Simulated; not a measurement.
# F2Cu2, a composed functional: a self-consistent calculation at fixed positions

Program: an electronic-structure code (development build), plane waves with its own PAW datasets. The cell is a known structure type with other elements put in, at an estimated volume. It was generated, and needn't be a real material.

## Input

Lengths are in Å, energies in eV and positions fractional. Keys for the starting density, mixing and convergence are left out.

```yaml
crystal:
  lattice:
    - [3.06316155, 0.0, 0.0]
    - [0.0, 3.06316155, 0.0]
    - [0.0, 0.0, 5.38588997]
  atoms:
    - { symbol: F, position: [0.0, 0.0, 0.25] }
    - { symbol: F, position: [0.0, 0.0, 0.75] }
    - { symbol: Cu, position: [0.5, 0.0, 0.0] }
    - { symbol: Cu, position: [0.0, 0.5, 0.5] }
kpoints:
  mp_grid: { grid: [6, 6, 4], shift: [0.0, 0.0, 0.5] }
magnetization:
  spin_polarized: false
scf:
  occupations: { method: fermi_dirac, width: 0.0965 }
  lower_state_search: "off"
hamiltonian:
  pseudopotentials: { kind: paw }
  xc: { exchange: r2scan, correlation: pbe }
basis:
  ecutwfc: 500
```

## Result

- Free energy: -14878.7756 eV per cell, -3719.6939 eV per atom (its zero depends on the PAW datasets)
- Energy extrapolated to zero smearing: -14878.7561 eV per cell
- Valence electrons: 52
- k-points at the start of the run: 20
- Spin: not polarised

Electrons near each atom are the smooth valence density's integral over a sphere (radii in Å: F 0.96, Cu 1.40). The spheres may overlap, only waves up to 11 Å⁻¹ are summed, and the values aren't ionic charges.

| Atom | Electrons |
|---|---|
| F 1 | 6.78 |
| F 2 | 6.78 |
| Cu 3 | 18.51 |
| Cu 4 | 18.51 |

Long-wave Fourier components of the smooth valence density, as its integral over the cell times exp(-iG·r), in electrons:

| h k l | d, Å | Re | Im |
|---|---|---|---|
| 0 1 0 | 3.063 | 11.0 | 0.00 |
| 1 0 0 | 3.063 | 11.0 | 0.00 |
| 0 0 2 | 2.693 | 17.5 | 0.00 |
| 0 1 1 | 2.663 | 27.6 | 0.00 |
| 0 1 -1 | 2.663 | 27.6 | 0.00 |
| 1 0 1 | 2.663 | -27.6 | 0.00 |
| 1 0 -1 | 2.663 | -27.6 | 0.00 |
| 1 1 0 | 2.166 | -15.8 | 0.00 |
| 1 -1 0 | 2.166 | -15.8 | 0.00 |
| 0 1 2 | 2.022 | -8.13 | 0.00 |
| 0 1 -2 | 2.022 | -8.13 | 0.00 |
| 1 0 2 | 2.022 | -8.13 | 0.00 |
| 1 0 -2 | 2.022 | -8.13 | 0.00 |
| 1 1 2 | 1.688 | -26.4 | 0.00 |

This state isn't known to be the ground state.
